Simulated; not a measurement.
# Ca4Mg8, a composed functional: a self-consistent calculation at fixed positions

Program: an electronic-structure code (development build), plane waves with its own PAW datasets. The cell is a known structure type with other elements put in, then strained and with its atoms displaced. It was generated, and needn't be a real material.

## Input

Lengths are in Å, energies in eV and positions fractional. Keys for the starting density, mixing and convergence are left out.

```yaml
crystal:
  lattice:
    - [6.188814, 0.101785, 0.19973]
    - [-3.006259, 5.111848, -0.157836]
    - [0.317401, -0.106376, 9.58724]
  atoms:
    - { symbol: Ca, position: [0.66731, 0.344269, 0.061735] }
    - { symbol: Ca, position: [0.347059, 0.673259, 0.542495] }
    - { symbol: Ca, position: [0.678565, 0.373818, 0.440373] }
    - { symbol: Ca, position: [0.33002, 0.652724, 0.937466] }
    - { symbol: Mg, position: [0.165102, 0.337139, 0.248352] }
    - { symbol: Mg, position: [0.820943, 0.130047, 0.718163] }
    - { symbol: Mg, position: [0.692942, 0.82325, 0.243035] }
    - { symbol: Mg, position: [0.862339, 0.666594, 0.737575] }
    - { symbol: Mg, position: [0.131203, 0.803382, 0.23553] }
    - { symbol: Mg, position: [0.29647, 0.167259, 0.756871] }
    - { symbol: Mg, position: [0.971937, 0.970711, 0.017955] }
    - { symbol: Mg, position: [0.00231, 0.014998, 0.483681] }
kpoints:
  mp_grid: { grid: [4, 4, 2], shift: [0.5, 0.5, 0.0] }
magnetization:
  spin_polarized: false
scf:
  occupations: { method: fermi_dirac }
  lower_state_search: "off"
hamiltonian:
  pseudopotentials: { kind: paw }
  xc:
    exchange: { pbe: { weight: 1.0, kappa: 1.291, mu: 0.1176 } }
    correlation: lyp
basis:
  ecutwfc: 420
```

## Result

- Free energy: -22449.0604 eV per cell, -1870.7550 eV per atom (its zero depends on the PAW datasets)
- Energy extrapolated to zero smearing: -22448.9232 eV per cell
- Valence electrons: 120
- k-points at the start of the run: 16
- Spin: not polarised

Electrons near each atom are the smooth valence density's integral over a sphere (radii in Å: Ca 1.40, Mg 1.40). The spheres may overlap, only waves up to 11 Å⁻¹ are summed, and the values aren't ionic charges.

| Atom | Electrons |
|---|---|
| Ca 1 | 8.44 |
| Ca 2 | 8.43 |
| Ca 3 | 8.45 |
| Ca 4 | 8.42 |
| Mg 5 | 9.00 |
| Mg 6 | 8.98 |
| Mg 7 | 9.07 |
| Mg 8 | 8.96 |
| Mg 9 | 9.03 |
| Mg 10 | 8.94 |
| Mg 11 | 9.04 |
| Mg 12 | 9.04 |

Long-wave Fourier components of the smooth valence density, as its integral over the cell times exp(-iG·r), in electrons:

| h k l | d, Å | Re | Im |
|---|---|---|---|
| 0 0 1 | 9.570 | -1.29 | -3.15 |
| 1 0 0 | 5.382 | 15.9 | 2.41 |
| 1 -1 0 | 5.220 | 15.8 | 0.16 |
| 0 1 0 | 5.160 | 7.18 | 4.30 |
| 0 0 2 | 4.785 | -10.5 | -5.20 |
| 1 0 1 | 4.784 | -2.65 | -3.67 |
| 1 -1 1 | 4.719 | 3.26 | -4.15 |
| 1 0 -1 | 4.604 | 1.54 | 0.71 |
| 0 1 -1 | 4.588 | -6.02 | -0.53 |
| 0 1 1 | 4.497 | 6.08 | 4.78 |
| 1 -1 -1 | 4.457 | -3.00 | -0.16 |
| 1 0 2 | 3.659 | -1.53 | -2.11 |
| 1 -1 2 | 3.653 | -3.36 | 2.56 |
| 0 1 -2 | 3.551 | -3.01 | 3.46 |

This state isn't known to be the ground state.
